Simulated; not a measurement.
# Mn2P2In2, B3LYP: a self-consistent calculation at fixed positions

Program: an electronic-structure code (development build), plane waves with its own PAW datasets. The cell is a known structure type with other elements put in, then strained and with its atoms displaced. It was generated, and needn't be a real material.

## Input

Lengths are in Å, energies in eV and positions fractional. Keys for the starting density, mixing and convergence are left out.

```yaml
crystal:
  lattice:
    - [3.83927, -0.036452, -0.006384]
    - [-0.036452, 3.911539, 0.000889]
    - [-0.011904, 0.001658, 7.072969]
  atoms:
    - { symbol: Mn, position: [0.999875, 0.002185, 0.003843], spin: 4.5 }
    - { symbol: Mn, position: [0.49699, 0.497622, 0.013402], spin: -4.5 }
    - { symbol: P, position: [0.975234, 0.473476, 0.176516] }
    - { symbol: P, position: [0.482619, 0.006833, 0.82175] }
    - { symbol: In, position: [0.014867, 0.484798, 0.654926] }
    - { symbol: In, position: [0.509537, 0.980831, 0.35309] }
kpoints:
  mp_grid: { grid: [5, 5, 3], shift: [0, 0, 0] }
magnetization:
  spin_polarized: true
scf:
  occupations: { method: fermi_dirac }
hamiltonian:
  pseudopotentials: { kind: paw }
  xc: b3lyp
basis:
  ecutwfc: 420
```

## Result

- Free energy: -20552.3534 eV per cell, -3425.3922 eV per atom (its zero depends on the PAW datasets)
- Energy extrapolated to zero smearing: -20552.3413 eV per cell
- Valence electrons: 66
- k-points at the start of the run: 38
- Spin: collinear
- Total spin moment of the cell: about 0.0 μB

Electrons near each atom are the smooth valence density's integral over a sphere (radii in Å: Mn 1.40, P 1.39, In 1.40). The spheres may overlap, only waves up to 11 Å⁻¹ are summed, and the values aren't ionic charges. The spin moments are the program's own, from other spheres that don't overlap.

| Atom | Electrons | Spin moment, μB |
|---|---|---|
| Mn 1 | 14.92 | 3.28 |
| Mn 2 | 14.93 | -3.23 |
| P 3 | 5.13 | 0.00 |
| P 4 | 4.95 | 0.00 |
| In 5 | 11.42 | 0.00 |
| In 6 | 11.42 | 0.00 |

Long-wave Fourier components of the smooth valence density, as its integral over the cell times exp(-iG·r), in electrons:

| h k l | d, Å | Re | Im |
|---|---|---|---|
| 0 0 1 | 7.073 | 18.0 | -1.15 |
| 0 1 0 | 3.911 | 0.00 | -0.71 |
| 1 0 0 | 3.839 | -0.03 | -0.39 |
| 0 0 2 | 3.537 | 14.2 | -2.24 |
| 0 1 1 | 3.423 | 0.88 | -9.36 |
| 0 1 -1 | 3.422 | -1.48 | 7.90 |
| 1 0 -1 | 3.379 | -1.17 | -10.0 |
| 1 0 1 | 3.369 | 1.98 | 9.97 |
| 1 -1 0 | 2.766 | 2.83 | 2.51 |
| 1 1 0 | 2.714 | 2.81 | -0.84 |
| 0 1 2 | 2.624 | -0.81 | 15.7 |
| 0 1 -2 | 2.623 | 2.25 | -15.9 |
| 1 0 -2 | 2.605 | 0.21 | 13.3 |
| 1 0 2 | 2.597 | -1.13 | -13.4 |

This state isn't known to be the ground state.
